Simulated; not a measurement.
# K4Ag2Sb2, r2SCAN: a self-consistent calculation at fixed positions

Program: an electronic-structure code (development build), plane waves with its own PAW datasets. The cell is a known structure type with other elements put in, at an estimated volume. It was generated, and needn't be a real material.

## Input

Lengths are in Å, energies in eV and positions fractional. Keys for the starting density, mixing and convergence are left out.

```yaml
crystal:
  lattice:
    - [5.16427, 4.081938, 0.0]
    - [5.16427, -4.081938, 0.0]
    - [0.0, 0.0, -6.20537]
  atoms:
    - { symbol: K, position: [0.6873, 0.9699, 0.753] }
    - { symbol: K, position: [0.3127, 0.0301, 0.253] }
    - { symbol: K, position: [0.9699, 0.6873, 0.247] }
    - { symbol: K, position: [0.0301, 0.3127, 0.747] }
    - { symbol: Ag, position: [0.4982, 0.4982, 0.0] }
    - { symbol: Ag, position: [0.5018, 0.5018, 0.5] }
    - { symbol: Sb, position: [0.2419, 0.7581, 0.75] }
    - { symbol: Sb, position: [0.7581, 0.2419, 0.25] }
kpoints:
  mp_grid: { grid: [3, 3, 3], shift: [0.0, 0.0, 0.5] }
magnetization:
  spin_polarized: false
scf:
  occupations: { method: fermi_dirac }
  lower_state_search: "off"
hamiltonian:
  pseudopotentials: { kind: paw }
  xc: r2scan
basis:
  ecutwfc: 500
```

## Result

- Free energy: -34380.0100 eV per cell, -4297.5012 eV per atom (its zero depends on the PAW datasets)
- Energy extrapolated to zero smearing: -34380.0099 eV per cell
- Valence electrons: 104
- k-points at the start of the run: 8
- Spin: not polarised

Electrons near each atom are the smooth valence density's integral over a sphere (radii in Å: K 1.40, Ag 1.40, Sb 1.40). The spheres may overlap, only waves up to 11 Å⁻¹ are summed, and the values aren't ionic charges.

| Atom | Electrons |
|---|---|
| K 1 | 7.84 |
| K 2 | 7.84 |
| K 3 | 7.84 |
| K 4 | 7.84 |
| Ag 5 | 18.13 |
| Ag 6 | 18.13 |
| Sb 7 | 13.25 |
| Sb 8 | 13.25 |

Long-wave Fourier components of the smooth valence density, as the integral over the cell of the density times exp(-iG·r), in electrons:

| h k l | d, Å | Re | Im |
|---|---|---|---|
| 0 1 0 | 6.405 | -24.0 | 0.00 |
| 1 0 0 | 6.405 | -24.0 | 0.00 |
| 1 1 0 | 5.164 | 42.2 | 0.00 |
| 0 1 1 | 4.457 | -13.7 | -0.08 |
| 0 1 -1 | 4.457 | 13.7 | -0.08 |
| 1 0 1 | 4.457 | 13.7 | -0.08 |
| 1 0 -1 | 4.457 | -13.7 | -0.08 |
| 1 -1 0 | 4.082 | 2.73 | 0.00 |
| 1 1 1 | 3.970 | 0.00 | 1.06 |
| 1 1 -1 | 3.970 | 0.00 | 1.06 |
| 1 -1 1 | 3.410 | -19.8 | 0.00 |
| 1 -1 -1 | 3.410 | 19.8 | 0.00 |
| 0 2 0 | 3.202 | 10.3 | 0.00 |
| 2 0 0 | 3.202 | 10.3 | 0.00 |

This state isn't known to be the ground state.
